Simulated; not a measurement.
# Se4Tb2Rb2, PBE +U: a self-consistent calculation at fixed positions

Program: an electronic-structure code (development build), plane waves with its own PAW datasets. The cell is strained, with displaced atoms. It was generated, and needn't be a real material.

## Input

Lengths are in Å, energies in eV and positions fractional. Keys for the starting density, mixing and convergence are left out.

```yaml
crystal:
  lattice:
    - [6.286246, 3.681561, -0.007105]
    - [-2.086706, 3.666476, -0.007898]
    - [2.096155, 1.210591, 7.706628]
  atoms:
    - { symbol: Se, position: [0.265701, 0.519275, 0.699219] }
    - { symbol: Se, position: [0.771245, 0.993327, 0.6939] }
    - { symbol: Se, position: [0.235102, 0.992982, 0.296231] }
    - { symbol: Se, position: [0.739211, 0.495832, 0.302955] }
    - { symbol: Tb, position: [0.007988, 0.494265, 0.500632] }
    - { symbol: Tb, position: [0.499775, 0.016358, 0.502577] }
    - { symbol: Rb, position: [0.99068, 0.995587, 0.010684] }
    - { symbol: Rb, position: [0.500819, 0.51038, 0.004725] }
kpoints:
  mp_grid: { grid: [3, 4, 3], shift: [0.0, 0.0, 0.5] }
magnetization:
  spin_polarized: true
scf:
  occupations: { method: gaussian, width: 0.1283 }
hamiltonian:
  pseudopotentials: { kind: paw }
  xc: pbe
  hubbard:
    projectors: atomic
    sites: [{ species: Tb, l: f, u: 3.16, j: 0.7 }]
basis:
  ecutwfc: 420
```

## Result

- Free energy: -48311.7297 eV per cell, -6038.9662 eV per atom (its zero depends on the PAW datasets)
- Energy extrapolated to zero smearing: -48311.7297 eV per cell
- Valence electrons: 120
- k-points at the start of the run: 19
- Spin: collinear
- Total spin moment of the cell: about 0.0 μB

Electrons near each atom are the smooth valence density's integral over a sphere (radii in Å: Se 1.40, Tb 1.40, Rb 1.40). The spheres may overlap, only waves up to 11 Å⁻¹ are summed, and the values aren't ionic charges. The spin moments are the program's own, from other spheres that don't overlap.

| Atom | Electrons | Spin moment, μB |
|---|---|---|
| Se 1 | 15.14 | 0.00 |
| Se 2 | 15.14 | 0.00 |
| Se 3 | 15.13 | 0.00 |
| Se 4 | 15.14 | 0.00 |
| Tb 5 | 16.67 | -5.92 |
| Tb 6 | 16.65 | 5.92 |
| Rb 7 | 7.48 | 0.00 |
| Rb 8 | 7.48 | 0.00 |

Long-wave Fourier components of the smooth valence density, as its integral over the cell times exp(-iG·r), in electrons:

| h k l | d, Å | Re | Im |
|---|---|---|---|
| 0 0 1 | 7.709 | -38.1 | -0.64 |
| 1 0 0 | 6.952 | 0.88 | -0.41 |
| 1 0 1 | 6.158 | -0.21 | -0.12 |
| 1 0 -1 | 4.533 | -0.35 | 0.52 |
| 0 1 0 | 4.218 | 0.01 | 0.94 |
| 1 0 2 | 3.901 | -0.87 | 0.50 |
| 0 0 2 | 3.854 | -2.46 | -2.57 |
| 0 1 -1 | 3.706 | 1.81 | 1.87 |
| 0 1 1 | 3.695 | -1.50 | 1.37 |
| 1 1 0 | 3.627 | -9.06 | 1.41 |
| 2 0 1 | 3.597 | -9.43 | 1.42 |
| 1 -1 0 | 3.586 | -12.6 | 0.06 |
| 1 1 1 | 3.494 | -11.8 | -1.76 |
| 2 0 0 | 3.476 | -11.7 | 0.94 |

This state isn't known to be the ground state. An open f shell has many self-consistent states, and a run often ends in a higher one.
